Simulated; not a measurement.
# VZn3, a composed functional: a self-consistent calculation at fixed positions

Program: an electronic-structure code (development build), plane waves with its own PAW datasets. The cell is a known structure type with other elements put in, at an estimated volume. It was generated, and needn't be a real material.

## Input

Lengths are in Å, energies in eV and positions fractional. Keys for the starting density, mixing and convergence are left out.

```yaml
crystal:
  lattice:
    - [2.97377491, 0.0, 0.0]
    - [0.0, 2.97377491, 0.0]
    - [0.0, 0.0, 2.97377491]
  atoms:
    - { symbol: V, position: [0.0, 0.0, 0.0], spin: 2.0 }
    - { symbol: Zn, position: [0.0, 0.5, 0.5] }
    - { symbol: Zn, position: [0.5, 0.0, 0.5] }
    - { symbol: Zn, position: [0.5, 0.5, 0.0] }
kpoints:
  mp_grid: { grid: [6, 6, 6], shift: [0, 0, 0] }
magnetization:
  spin_polarized: true
scf:
  occupations: { method: fermi_dirac }
hamiltonian:
  pseudopotentials: { kind: paw }
  xc: { exchange: pbe, correlation: pbe, exx: { coeff: 0.369 } }
basis:
  ecutwfc: 420
```

## Result

- Free energy: -12845.3133 eV per cell, -3211.3283 eV per atom (its zero depends on the PAW datasets)
- Energy extrapolated to zero smearing: -12845.3100 eV per cell
- Valence electrons: 49
- k-points at the start of the run: 20
- Spin: collinear
- Total spin moment of the cell: about 0.0 μB

Electrons near each atom are the smooth valence density's integral over a sphere (radii in Å: V 1.40, Zn 1.40). The spheres may overlap, only waves up to 11 Å⁻¹ are summed, and the values aren't ionic charges. The spin moments are the program's own, from other spheres that don't overlap.

| Atom | Electrons | Spin moment, μB |
|---|---|---|
| V 1 | 16.12 | 0.01 |
| Zn 2 | 15.35 | 0.00 |
| Zn 3 | 15.35 | 0.00 |
| Zn 4 | 15.35 | 0.00 |

Long-wave Fourier components of the smooth valence density, as its integral over the cell times exp(-iG·r), in electrons:

| h k l | d, Å | Re | Im |
|---|---|---|---|
| 0 0 1 | 2.974 | 0.16 | 0.00 |
| 0 1 0 | 2.974 | 0.16 | 0.00 |
| 1 0 0 | 2.974 | 0.16 | 0.00 |
| 0 1 1 | 2.103 | -0.57 | 0.00 |
| 0 1 -1 | 2.103 | -0.57 | 0.00 |
| 1 0 1 | 2.103 | -0.57 | 0.00 |
| 1 0 -1 | 2.103 | -0.57 | 0.00 |
| 1 1 0 | 2.103 | -0.57 | 0.00 |
| 1 -1 0 | 2.103 | -0.57 | 0.00 |
| 1 1 1 | 1.717 | 21.2 | 0.00 |
| 1 1 -1 | 1.717 | 21.2 | 0.00 |
| 1 -1 1 | 1.717 | 21.2 | 0.00 |
| 1 -1 -1 | 1.717 | 21.2 | 0.00 |
| 0 0 2 | 1.487 | 17.8 | 0.00 |

This state isn't known to be the ground state.
